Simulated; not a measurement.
# CeIn5Co, r2SCAN: a self-consistent calculation at fixed positions

Program: an electronic-structure code (development build), plane waves with its own PAW datasets. The cell is a slab in vacuum. It was generated, and needn't be a real material.

## Input

Lengths are in Å, energies in eV and positions fractional. Keys for the starting density, mixing and convergence are left out.

```yaml
crystal:
  lattice:
    - [4.902923, 0.0, 0.0]
    - [-0.138979, 7.739601, 0.0]
    - [0.0, 0.0, 19.77198159]
  atoms:
    - { symbol: Ce, position: [0.059503, 0.007949, 0.55774809], spin: 1.0 }
    - { symbol: In, position: [0.504575, 0.30974, 0.54374442] }
    - { symbol: In, position: [0.971544, 0.317946, 0.43640966] }
    - { symbol: In, position: [0.538269, 0.69632, 0.57009873] }
    - { symbol: In, position: [0.006868, 0.715486, 0.44860212] }
    - { symbol: Co, position: [0.963298, 0.492566, 0.55613901], spin: 3.0 }
    - { symbol: In, position: [0.513171, 0.958186, 0.42990127] }
kpoints:
  mp_grid: { grid: [4, 3, 1], shift: [0.5, 0.0, 0.0] }
magnetization:
  spin_polarized: true
scf:
  occupations: { method: methfessel_paxton, width: 0.0243 }
hamiltonian:
  pseudopotentials: { kind: paw }
  xc: r2scan
efield:
  axis: 3
  dipole_correction: true
  amplitude: 0.116
basis:
  ecutwfc: 500
```

## Result

- Free energy: -39777.7552 eV per cell, -5682.5365 eV per atom (its zero depends on the PAW datasets)
- Energy extrapolated to zero smearing: -39777.7553 eV per cell
- Valence electrons: 94
- k-points at the start of the run: 6
- Spin: collinear
- Total spin moment of the cell: about 3.0 μB

Electrons near each atom are the smooth valence density's integral over a sphere (radii in Å: Ce 1.40, In 1.40, Co 1.39). The spheres may overlap, only waves up to 11 Å⁻¹ are summed, and the values aren't ionic charges. The spin moments are the program's own, from other spheres that don't overlap.

| Atom | Electrons | Spin moment, μB |
|---|---|---|
| Ce 1 | 9.28 | 1.11 |
| In 2 | 11.48 | 0.00 |
| In 3 | 11.36 | -0.02 |
| In 4 | 11.43 | -0.01 |
| In 5 | 11.42 | 0.00 |
| Co 6 | 16.19 | 1.93 |
| In 7 | 11.32 | -0.04 |

Long-wave Fourier components of the smooth valence density, as its integral over the cell times exp(-iG·r), in electrons:

| h k l | d, Å | Re | Im |
|---|---|---|---|
| 0 0 1 | 19.772 | -86.1 | 4.33 |
| 0 0 2 | 9.886 | 64.9 | -8.04 |
| 0 1 0 | 7.740 | -10.4 | 2.76 |
| 0 1 1 | 7.207 | 9.55 | -9.16 |
| 0 1 -1 | 7.207 | 10.6 | 4.96 |
| 0 0 3 | 6.591 | -36.3 | 10.7 |
| 0 1 2 | 6.094 | -8.62 | 13.1 |
| 0 1 -2 | 6.094 | -9.46 | -12.3 |
| 0 1 3 | 5.018 | 7.93 | -14.2 |
| 0 1 -3 | 5.018 | 6.44 | 17.7 |
| 0 0 4 | 4.943 | 6.90 | -12.0 |
| 1 0 0 | 4.902 | 11.7 | 5.53 |
| 1 0 1 | 4.758 | -11.7 | -7.41 |
| 1 0 -1 | 4.758 | -10.9 | -2.62 |

This state isn't known to be the ground state. An open f shell has many self-consistent states, and a run often ends in a higher one.
